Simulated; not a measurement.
# GaCo2Be, PBEsol: a self-consistent calculation at fixed positions

Program: an electronic-structure code (development build), plane waves with its own PAW datasets. The cell is a known structure type with other elements put in, then strained and with its atoms displaced. It was generated, and needn't be a real material.

## Input

Lengths are in Å, energies in eV and positions fractional. Keys for the starting density, mixing and convergence are left out.

```yaml
crystal:
  lattice:
    - [-0.010183, 2.88669, 2.853843]
    - [2.831351, 0.063854, 2.779806]
    - [2.898746, 2.880048, -0.003541]
  atoms:
    - { symbol: Ga, position: [0.52578, 0.477635, 0.48634] }
    - { symbol: Co, position: [0.249012, 0.292746, 0.239787] }
    - { symbol: Co, position: [0.781875, 0.803726, 0.696141] }
    - { symbol: Be, position: [0.908689, 0.96549, 0.062284] }
kpoints:
  mp_grid: { grid: [5, 6, 5], shift: [0.5, 0.0, 0.0] }
magnetization:
  spin_polarized: false
scf:
  occupations: { method: fermi_dirac }
  lower_state_search: "off"
hamiltonian:
  pseudopotentials: { kind: paw }
  xc: pbesol
basis:
  ecutwfc: 420
```

## Result

- Free energy: -14019.6715 eV per cell, -3504.9179 eV per atom (its zero depends on the PAW datasets)
- Energy extrapolated to zero smearing: -14019.6246 eV per cell
- Valence electrons: 49
- k-points at the start of the run: 76
- Spin: not polarised

Electrons near each atom are the smooth valence density's integral over a sphere (radii in Å: Ga 1.40, Co 1.39, Be 1.31). The spheres may overlap, only waves up to 11 Å⁻¹ are summed, and the values aren't ionic charges.

| Atom | Electrons |
|---|---|
| Ga 1 | 12.60 |
| Co 2 | 16.81 |
| Co 3 | 16.89 |
| Be 4 | 2.19 |

Long-wave Fourier components of the smooth valence density, as its integral over the cell times exp(-iG·r), in electrons:

| h k l | d, Å | Re | Im |
|---|---|---|---|
| 1 0 0 | 3.322 | -6.12 | 1.70 |
| 0 0 1 | 3.310 | -12.5 | -1.85 |
| 1 1 1 | 3.305 | -8.90 | -0.32 |
| 0 1 0 | 3.208 | -7.78 | -1.43 |
| 0 1 1 | 2.869 | -15.3 | 4.43 |
| 1 0 1 | 2.850 | -15.1 | -3.17 |
| 1 1 0 | 2.817 | -13.1 | 9.71 |
| 1 1 2 | 2.043 | 26.2 | 1.09 |
| 1 0 -1 | 2.038 | 24.8 | -7.21 |
| 2 1 1 | 2.030 | 25.3 | -6.23 |
| 1 -1 0 | 2.002 | 25.2 | 1.84 |
| 1 2 1 | 1.983 | 23.3 | -7.67 |
| 0 1 -1 | 1.979 | 23.1 | -8.58 |
| 0 1 2 | 1.745 | -1.96 | -1.50 |

This state isn't known to be the ground state.
